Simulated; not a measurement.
# LaAs, PBE: a self-consistent calculation at fixed positions

Program: an electronic-structure code (development build), plane waves with its own PAW datasets. The cell is a known structure type with other elements put in, then strained and with its atoms displaced. It was generated, and needn't be a real material.

## Input

Lengths are in Å, energies in eV and positions fractional. Keys for the starting density, mixing and convergence are left out.

```yaml
crystal:
  lattice:
    - [0.050018, 2.945724, 3.088674]
    - [3.014296, 0.074073, 3.06462]
    - [3.005714, 2.913088, 0.082655]
  atoms:
    - { symbol: La, position: [0.999857, 0.990837, 0.988679] }
    - { symbol: As, position: [0.489703, 0.501027, 0.521113] }
kpoints:
  mp_grid: { grid: [5, 5, 5], shift: [0.0, 0.0, 0.5] }
magnetization:
  spin_polarized: false
scf:
  occupations: { method: fermi_dirac }
  lower_state_search: "off"
hamiltonian:
  pseudopotentials: { kind: paw }
  xc: pbe
basis:
  ecutwfc: 420
```

## Result

- Free energy: -11109.0565 eV per cell, -5554.5282 eV per atom (its zero depends on the PAW datasets)
- Energy extrapolated to zero smearing: -11109.0537 eV per cell
- Valence electrons: 26
- k-points at the start of the run: 63
- Spin: not polarised

Electrons near each atom are the smooth valence density's integral over a sphere (radii in Å: La 1.40, As 1.40). The spheres may overlap, only waves up to 11 Å⁻¹ are summed, and the values aren't ionic charges.

| Atom | Electrons |
|---|---|
| La 1 | 8.29 |
| As 2 | 14.31 |

Long-wave Fourier components of the smooth valence density, as its integral over the cell times exp(-iG·r), in electrons:

| h k l | d, Å | Re | Im |
|---|---|---|---|
| 1 1 1 | 3.508 | -6.10 | 1.50 |
| 1 0 0 | 3.431 | -6.06 | -0.71 |
| 0 1 0 | 3.392 | -6.09 | 0.35 |
| 0 0 1 | 3.381 | -6.00 | 1.81 |
| 1 1 0 | 3.033 | 14.3 | 0.83 |
| 0 1 1 | 2.984 | 13.9 | -0.92 |
| 1 0 1 | 2.891 | 13.6 | -0.42 |
| 1 2 1 | 2.148 | 9.41 | -0.27 |
| 2 1 1 | 2.131 | 9.33 | 0.16 |
| 1 0 -1 | 2.107 | 9.08 | 1.35 |
| 1 1 2 | 2.091 | 8.91 | -1.18 |
| 1 -1 0 | 2.062 | 8.88 | 0.42 |
| 0 1 -1 | 2.056 | 8.83 | 0.90 |
| 2 2 1 | 1.849 | -5.49 | 0.30 |

This state isn't known to be the ground state.
